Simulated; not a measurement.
# Lu4Ag2, HSE06: a self-consistent calculation at fixed positions

Program: an electronic-structure code (development build), plane waves with its own PAW datasets. The cell is a known structure type with other elements put in, at an estimated volume. It was generated, and needn't be a real material.

## Input

Lengths are in Å, energies in eV and positions fractional. Keys for the starting density, mixing and convergence are left out.

```yaml
crystal:
  lattice:
    - [0.0, 0.0, 6.043154]
    - [3.722744, -3.722744, 3.021577]
    - [3.722744, 3.722744, -3.021577]
  atoms:
    - { symbol: Lu, position: [0.6641, 0.5, 0.8282] }
    - { symbol: Lu, position: [0.1641, 0.1718, 0.5] }
    - { symbol: Lu, position: [0.3359, 0.5, 0.1718] }
    - { symbol: Lu, position: [0.8359, 0.8282, 0.5] }
    - { symbol: Ag, position: [0.25, 0.0, 0.0] }
    - { symbol: Ag, position: [0.75, 0.0, 0.0] }
kpoints:
  mp_grid: { grid: [3, 2, 2], shift: [0, 0, 0] }
magnetization:
  spin_polarized: false
scf:
  occupations: { method: fermi_dirac, width: 0.0112 }
hamiltonian:
  pseudopotentials: { kind: paw }
  xc: hse06
basis:
  ecutwfc: 420
```

## Result

The hybrid ran on the mesh above. Its free energy and density were then corrected to a 4×4×4 mesh, by adding the change that a PBE run showed between the two meshes.

- Free energy: -74116.9515 eV per cell, -12352.8252 eV per atom (its zero depends on the PAW datasets)
- Valence electrons: 138
- k-points at the start of the run: 6
- Spin: not polarised

Electrons near each atom are the smooth valence density's integral over a sphere (radii in Å: Lu 1.40, Ag 1.40). The spheres may overlap, only waves up to 11 Å⁻¹ are summed, and the values aren't ionic charges.

| Atom | Electrons |
|---|---|
| Lu 1 | 22.65 |
| Lu 2 | 22.65 |
| Lu 3 | 22.65 |
| Lu 4 | 22.65 |
| Ag 5 | 18.17 |
| Ag 6 | 18.17 |

Long-wave Fourier components of the smooth valence density, as its integral over the cell times exp(-iG·r), in electrons:

| h k l | d, Å | Re | Im |
|---|---|---|---|
| 0 0 1 | 5.265 | 10.2 | 0.00 |
| 0 1 0 | 5.265 | 10.2 | 0.00 |
| 0 1 1 | 3.723 | -7.02 | 0.00 |
| 0 1 -1 | 3.723 | -7.01 | 0.00 |
| 2 1 -1 | 3.022 | 43.1 | 0.00 |
| 1 2 0 | 2.916 | -50.7 | 0.00 |
| 1 2 -1 | 2.916 | 50.7 | 0.00 |
| 1 0 1 | 2.916 | -50.7 | 0.00 |
| 1 0 -2 | 2.916 | 50.7 | 0.00 |
| 1 1 1 | 2.916 | 50.7 | 0.00 |
| 1 1 -2 | 2.916 | -50.7 | 0.00 |
| 1 -1 0 | 2.916 | 50.7 | 0.00 |
| 1 -1 -1 | 2.916 | -50.7 | 0.00 |
| 0 0 2 | 2.632 | 36.6 | 0.00 |

This state isn't known to be the ground state.
